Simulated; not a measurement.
# Mn4Ge4Y4, PBE: a self-consistent calculation at fixed positions

Program: an electronic-structure code (development build), plane waves with its own PAW datasets. The cell is strained, with displaced atoms. It was generated, and needn't be a real material.

## Input

Lengths are in Å, energies in eV and positions fractional. Keys for the starting density, mixing and convergence are left out.

```yaml
crystal:
  lattice:
    - [6.960151, 0.128669, -0.06025]
    - [0.075031, 4.091863, 0.020203]
    - [-0.069892, 0.040189, 8.15683]
  atoms:
    - { symbol: Mn, position: [0.130382, 0.322043, 0.028295] }
    - { symbol: Mn, position: [0.363658, 0.757842, 0.543624] }
    - { symbol: Mn, position: [0.630441, 0.325905, 0.445327] }
    - { symbol: Mn, position: [0.874919, 0.792853, 0.931075] }
    - { symbol: Ge, position: [0.271449, 0.304096, 0.354282] }
    - { symbol: Ge, position: [0.236124, 0.743134, 0.904319] }
    - { symbol: Ge, position: [0.768804, 0.282747, 0.085217] }
    - { symbol: Ge, position: [0.734779, 0.756474, 0.632775] }
    - { symbol: "Y", position: [0.002952, 0.313123, 0.697477] }
    - { symbol: "Y", position: [0.463457, 0.734017, 0.159066] }
    - { symbol: "Y", position: [0.56124, 0.186265, 0.832099] }
    - { symbol: "Y", position: [0.99186, 0.757614, 0.283282] }
kpoints:
  mp_grid: { grid: [3, 5, 3], shift: [0.5, 0.0, 0.5] }
magnetization:
  spin_polarized: false
scf:
  occupations: { method: fermi_dirac }
  lower_state_search: "off"
hamiltonian:
  pseudopotentials: { kind: paw }
  xc: pbe
basis:
  ecutwfc: 420
```

## Result

- Free energy: -48170.6407 eV per cell, -4014.2201 eV per atom (its zero depends on the PAW datasets)
- Energy extrapolated to zero smearing: -48170.3385 eV per cell
- Valence electrons: 160
- k-points at the start of the run: 23
- Spin: not polarised

Electrons near each atom are the smooth valence density's integral over a sphere (radii in Å: Mn 1.40, Ge 1.40, Y 1.40). The spheres may overlap, only waves up to 11 Å⁻¹ are summed, and the values aren't ionic charges.

| Atom | Electrons |
|---|---|
| Mn 1 | 14.79 |
| Mn 2 | 14.23 |
| Mn 3 | 14.29 |
| Mn 4 | 14.73 |
| Ge 5 | 13.14 |
| Ge 6 | 13.39 |
| Ge 7 | 13.26 |
| Ge 8 | 13.24 |
| Y 9 | 8.99 |
| Y 10 | 9.04 |
| Y 11 | 9.12 |
| Y 12 | 8.93 |

Long-wave Fourier components of the smooth valence density, as the integral over the cell of the density times exp(-iG·r), in electrons:

| h k l | d, Å | Re | Im |
|---|---|---|---|
| 0 0 1 | 8.156 | 10.1 | 2.54 |
| 1 0 0 | 6.956 | 1.31 | 1.05 |
| 1 0 -1 | 5.339 | 34.5 | -3.61 |
| 1 0 1 | 5.247 | 16.3 | 2.77 |
| 0 1 0 | 4.090 | -13.7 | 4.05 |
| 0 0 2 | 4.078 | 26.0 | 4.92 |
| 0 1 1 | 3.671 | -14.6 | 6.67 |
| 0 1 -1 | 3.641 | 21.7 | -10.0 |
| 1 1 0 | 3.584 | 2.59 | 5.00 |
| 1 0 -2 | 3.545 | -21.0 | -2.49 |
| 1 0 2 | 3.491 | 13.7 | -0.34 |
| 2 0 0 | 3.478 | -22.0 | 0.20 |
| 1 -1 0 | 3.470 | -5.91 | 4.91 |
| 1 1 1 | 3.281 | -0.99 | 1.02 |

This state isn't known to be the ground state. Spin polarisation was switched off, and a magnetic state may lie much lower.
